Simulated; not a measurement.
# MnBi2Te4, PBEsol +U: a self-consistent calculation at fixed positions

Program: an electronic-structure code (development build), plane waves with its own PAW datasets. The cell is disordered. It was generated, and needn't be a real material.

## Input

Lengths are in Å, energies in eV and positions fractional. Keys for the starting density, mixing and convergence are left out.

```yaml
crystal:
  lattice:
    - [6.365554, -1.142205, 0.240377]
    - [0.140085, 5.969997, 1.122919]
    - [0.498506, -0.892621, 6.260251]
  atoms:
    - { symbol: Mn, position: [0.35364, 0.364595, 0.310535] }
    - { symbol: Bi, position: [0.446373, 0.214453, 0.819701] }
    - { symbol: Bi, position: [0.84134, 0.984364, 0.551424] }
    - { symbol: Te, position: [0.349521, 0.708791, 0.680321] }
    - { symbol: Te, position: [0.676853, 0.827933, 0.071642] }
    - { symbol: Te, position: [0.922235, 0.40524, 0.933254] }
    - { symbol: Te, position: [0.165744, 0.813212, 0.164592] }
kpoints:
  mp_grid: { grid: [3, 3, 3], shift: [0.5, 0.0, 0.5] }
magnetization:
  spin_polarized: false
scf:
  occupations: { method: cold, width: 0.2997 }
  lower_state_search: "off"
hamiltonian:
  pseudopotentials: { kind: paw }
  xc: pbesol
  hubbard:
    projectors: all-electron-ortho-atomic
    sites: [{ species: Mn, l: d, u_eff: 5.35 }]
basis:
  ecutwfc: 420
```

## Result

- Free energy: -55949.8133 eV per cell, -7992.8305 eV per atom (its zero depends on the PAW datasets)
- Energy extrapolated to zero smearing: -55949.8086 eV per cell
- Valence electrons: 109
- k-points at the start of the run: 14
- Spin: not polarised

Electrons near each atom are the smooth valence density's integral over a sphere (radii in Å: Mn 1.40, Bi 1.40, Te 1.40). The spheres may overlap, only waves up to 11 Å⁻¹ are summed, and the values aren't ionic charges.

| Atom | Electrons |
|---|---|
| Mn 1 | 13.76 |
| Bi 2 | 12.67 |
| Bi 3 | 12.63 |
| Te 4 | 13.95 |
| Te 5 | 13.90 |
| Te 6 | 13.90 |
| Te 7 | 13.93 |

Eigenvalues of the Hubbard occupation matrices (for one spin):

- Mn 1 3d: 0.01 0.02 0.95 0.97 0.98

Long-wave Fourier components of the smooth valence density, as its integral over the cell times exp(-iG·r), in electrons:

| h k l | d, Å | Re | Im |
|---|---|---|---|
| 1 0 0 | 6.335 | -8.27 | -8.62 |
| 0 0 1 | 6.268 | 14.7 | 3.08 |
| 0 1 0 | 6.000 | 3.08 | 9.26 |
| 1 0 1 | 4.824 | -2.51 | 1.82 |
| 1 -1 0 | 4.729 | 0.17 | 9.72 |
| 0 1 1 | 4.487 | 0.55 | 1.79 |
| 0 1 -1 | 4.195 | -12.8 | 2.38 |
| 1 0 -1 | 4.160 | 10.4 | 12.3 |
| 1 1 0 | 4.059 | 2.23 | 16.8 |
| 1 -1 1 | 3.883 | -19.4 | -26.7 |
| 1 -1 -1 | 3.676 | -9.10 | 5.39 |
| 1 1 1 | 3.647 | -9.16 | -13.3 |
| 1 1 -1 | 3.208 | -25.8 | -15.0 |
| 2 0 0 | 3.167 | -8.13 | 24.1 |

A later search on this cell and these settings reached a state 9.5 meV per atom lower, so the state above isn't the ground state.
